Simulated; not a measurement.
# Te4Ag6K2, r2SCAN: a self-consistent calculation at fixed positions

Program: an electronic-structure code (development build), plane waves with its own PAW datasets. The cell is a known structure type with other elements put in, at an estimated volume. It was generated, and needn't be a real material.

## Input

Lengths are in Å, energies in eV and positions fractional. Keys for the starting density, mixing and convergence are left out.

```yaml
crystal:
  lattice:
    - [0.0, 4.47122, 0.0]
    - [8.566021, -2.23561, 0.0]
    - [3.357934, 0.0, -8.369991]
  atoms:
    - { symbol: Te, position: [0.5213, 0.0426, 0.7577] }
    - { symbol: Te, position: [0.4787, 0.9574, 0.2423] }
    - { symbol: Ag, position: [0.5843, 0.1686, 0.3976] }
    - { symbol: Ag, position: [0.4157, 0.8314, 0.6024] }
    - { symbol: Te, position: [0.7983, 0.5966, 0.6939] }
    - { symbol: Te, position: [0.2017, 0.4034, 0.3061] }
    - { symbol: K, position: [0.1336, 0.2672, 0.9554] }
    - { symbol: K, position: [0.8664, 0.7328, 0.0446] }
    - { symbol: Ag, position: [0.9304, 0.8608, 0.4136] }
    - { symbol: Ag, position: [0.0696, 0.1392, 0.5864] }
    - { symbol: Ag, position: [0.6959, 0.3918, 0.5289] }
    - { symbol: Ag, position: [0.3041, 0.6082, 0.4711] }
kpoints:
  mp_grid: { grid: [4, 3, 2], shift: [0.0, 0.5, 0.5] }
magnetization:
  spin_polarized: false
scf:
  occupations: { method: fermi_dirac }
  lower_state_search: "off"
hamiltonian:
  pseudopotentials: { kind: paw }
  xc: r2scan
basis:
  ecutwfc: 500
```

## Result

- Free energy: -76692.3690 eV per cell, -6391.0307 eV per atom (its zero depends on the PAW datasets)
- Energy extrapolated to zero smearing: -76692.3684 eV per cell
- Valence electrons: 196
- k-points at the start of the run: 12
- Spin: not polarised

Electrons near each atom are the smooth valence density's integral over a sphere (radii in Å: Te 1.40, Ag 1.40, K 1.40). The spheres may overlap, only waves up to 11 Å⁻¹ are summed, and the values aren't ionic charges.

| Atom | Electrons |
|---|---|
| Te 1 | 14.26 |
| Te 2 | 14.26 |
| Ag 3 | 18.23 |
| Ag 4 | 18.23 |
| Te 5 | 14.23 |
| Te 6 | 14.23 |
| K 7 | 7.80 |
| K 8 | 7.80 |
| Ag 9 | 18.24 |
| Ag 10 | 18.24 |
| Ag 11 | 18.18 |
| Ag 12 | 18.18 |

Long-wave Fourier components of the smooth valence density, as its integral over the cell times exp(-iG·r), in electrons:

| h k l | d, Å | Re | Im |
|---|---|---|---|
| 0 0 1 | 8.370 | -87.8 | 0.00 |
| 0 1 0 | 7.950 | 15.1 | 0.00 |
| 0 1 1 | 7.273 | -2.22 | 0.00 |
| 0 1 -1 | 4.921 | 5.12 | 0.00 |
| 0 1 2 | 4.448 | -3.84 | 0.00 |
| 1 0 0 | 4.304 | -17.1 | 0.00 |
| 1 -1 0 | 4.304 | -17.1 | 0.00 |
| 0 2 1 | 4.257 | 24.3 | 0.00 |
| 0 0 2 | 4.185 | 19.7 | 0.00 |
| 1 0 1 | 3.995 | 0.78 | 0.00 |
| 1 -1 -1 | 3.995 | 0.78 | 0.00 |
| 0 2 0 | 3.975 | 1.51 | 0.00 |
| 1 0 -1 | 3.680 | 21.3 | 0.00 |
| 1 -1 1 | 3.680 | 21.3 | 0.00 |

This state isn't known to be the ground state.
